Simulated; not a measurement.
# ZrB2Ni2, a composed functional: a self-consistent calculation at fixed positions

Program: an electronic-structure code (development build), plane waves with its own PAW datasets. The cell is a known structure type with other elements put in, then strained and with its atoms displaced. It was generated, and needn't be a real material.

## Input

Lengths are in Å, energies in eV and positions fractional. Keys for the starting density, mixing and convergence are left out.

```yaml
crystal:
  lattice:
    - [-0.002577, 3.259, 0.126881]
    - [3.376811, -0.002577, 0.007605]
    - [1.677302, 1.46445, -4.331908]
  atoms:
    - { symbol: Zr, position: [0.998028, 0.997023, 0.001952] }
    - { symbol: B, position: [0.369514, 0.377952, 0.239432] }
    - { symbol: B, position: [0.62347, 0.618793, 0.761648] }
    - { symbol: Ni, position: [0.753599, 0.263401, 0.49173] }
    - { symbol: Ni, position: [0.241004, 0.7416, 0.504841] }
kpoints:
  mp_grid: { grid: [6, 6, 4], shift: [0.0, 0.5, 0.0] }
magnetization:
  spin_polarized: false
scf:
  occupations: { method: fermi_dirac }
  lower_state_search: "off"
hamiltonian:
  pseudopotentials: { kind: paw }
  xc: { exchange: r2scan, correlation: pbesol }
basis:
  ecutwfc: 500
```

## Result

- Free energy: -16218.2588 eV per cell, -3243.6518 eV per atom (its zero depends on the PAW datasets)
- Energy extrapolated to zero smearing: -16218.2088 eV per cell
- Valence electrons: 54
- k-points at the start of the run: 72
- Spin: not polarised

Electrons near each atom are the smooth valence density's integral over a sphere (radii in Å: Zr 1.40, B 1.15, Ni 1.38). The spheres may overlap, only waves up to 11 Å⁻¹ are summed, and the values aren't ionic charges.

| Atom | Electrons |
|---|---|
| Zr 1 | 10.29 |
| B 2 | 3.24 |
| B 3 | 3.21 |
| Ni 4 | 18.83 |
| Ni 5 | 18.83 |

Long-wave Fourier components of the smooth valence density, as its integral over the cell times exp(-iG·r), in electrons:

| h k l | d, Å | Re | Im |
|---|---|---|---|
| 0 0 1 | 4.389 | -22.6 | -0.44 |
| 0 1 0 | 3.156 | 2.13 | 0.13 |
| 0 1 1 | 3.147 | 4.79 | 0.02 |
| 1 0 0 | 3.128 | 5.23 | 0.05 |
| 1 0 1 | 2.977 | 3.77 | -0.04 |
| 1 -1 0 | 2.345 | -17.8 | -0.78 |
| 1 1 1 | 2.340 | -17.8 | -0.15 |
| 1 0 -1 | 2.263 | 3.20 | 0.11 |
| 0 1 -1 | 2.216 | 7.30 | 0.06 |
| 0 1 2 | 2.207 | 5.06 | -0.01 |
| 0 0 2 | 2.195 | 24.7 | 0.41 |
| 1 1 0 | 2.117 | 25.3 | 0.14 |
| 1 -1 -1 | 2.114 | 25.4 | 0.51 |
| 1 0 2 | 2.097 | 3.22 | -0.07 |

This state isn't known to be the ground state.
